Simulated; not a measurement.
# Y2W, r2SCAN: a self-consistent calculation at fixed positions

Program: an electronic-structure code (development build), plane waves with its own PAW datasets. The system is an isolated atom, molecule or cluster in a periodic box.

## Input

Lengths are in Å, energies in eV and positions fractional. Keys for the starting density, mixing and convergence are left out.

```yaml
crystal:
  lattice:
    - [11.177178, 0.0, 0.0]
    - [0.0, 11.177178, 0.0]
    - [0.0, 0.0, 11.177178]
  atoms:
    - { symbol: "Y", position: [0.354892802, 0.634190047, 0.414897452] }
    - { symbol: "Y", position: [0.645107198, 0.634190047, 0.585102548] }
    - { symbol: W, position: [0.5, 0.5, 0.5], spin: 1 }
kpoints:
  mp_grid: { grid: [1, 1, 1], shift: [0.0, 0.0, 0.0] }
magnetization:
  spin_polarized: true
scf:
  occupations: { method: fermi_dirac }
hamiltonian:
  pseudopotentials: { kind: paw }
  xc: r2scan
basis:
  ecutwfc: 500
```

## Result

- Free energy: -18105.3473 eV per cell, -6035.1158 eV per atom (its zero depends on the PAW datasets)
- Energy extrapolated to zero smearing: -18105.3188 eV per cell
- Valence electrons: 36
- k-points at the start of the run: 1
- Spin: collinear
- Total spin moment of the cell: about 2.0 μB

Electrons near each atom are the smooth valence density's integral over a sphere (radii in Å: Y 1.40, W 1.40). The spheres may overlap, only waves up to 11 Å⁻¹ are summed, and the values aren't ionic charges. The spin moments are the program's own, from other spheres that don't overlap.

| Atom | Electrons | Spin moment, μB |
|---|---|---|
| Y 1 | 9.13 | 0.10 |
| Y 2 | 9.13 | 0.10 |
| W 3 | 12.63 | 0.31 |

Long-wave Fourier components of the smooth valence density, as its integral over the cell times exp(-iG·r), in electrons:

| h k l | d, Å | Re | Im |
|---|---|---|---|
| 0 0 1 | 11.177 | -31.0 | 0.00 |
| 0 1 0 | 11.177 | -27.1 | 15.1 |
| 1 0 0 | 11.177 | -26.0 | 0.00 |
| 0 1 1 | 7.904 | 23.8 | -12.2 |
| 0 1 -1 | 7.904 | 23.8 | -12.2 |
| 1 0 1 | 7.904 | 15.4 | 0.00 |
| 1 0 -1 | 7.904 | 30.5 | 0.00 |
| 1 1 0 | 7.904 | 20.8 | -8.77 |
| 1 -1 0 | 7.904 | 20.8 | 8.77 |
| 1 1 1 | 6.453 | -14.0 | 1.93 |
| 1 1 -1 | 6.453 | -23.3 | 12.5 |
| 1 -1 1 | 6.453 | -14.0 | -1.93 |
| 1 -1 -1 | 6.453 | -23.3 | -12.5 |
| 0 0 2 | 5.589 | 19.7 | 0.00 |

A later search on this cell and these settings reached a state 5.9 meV per atom lower, so the state above isn't the ground state.
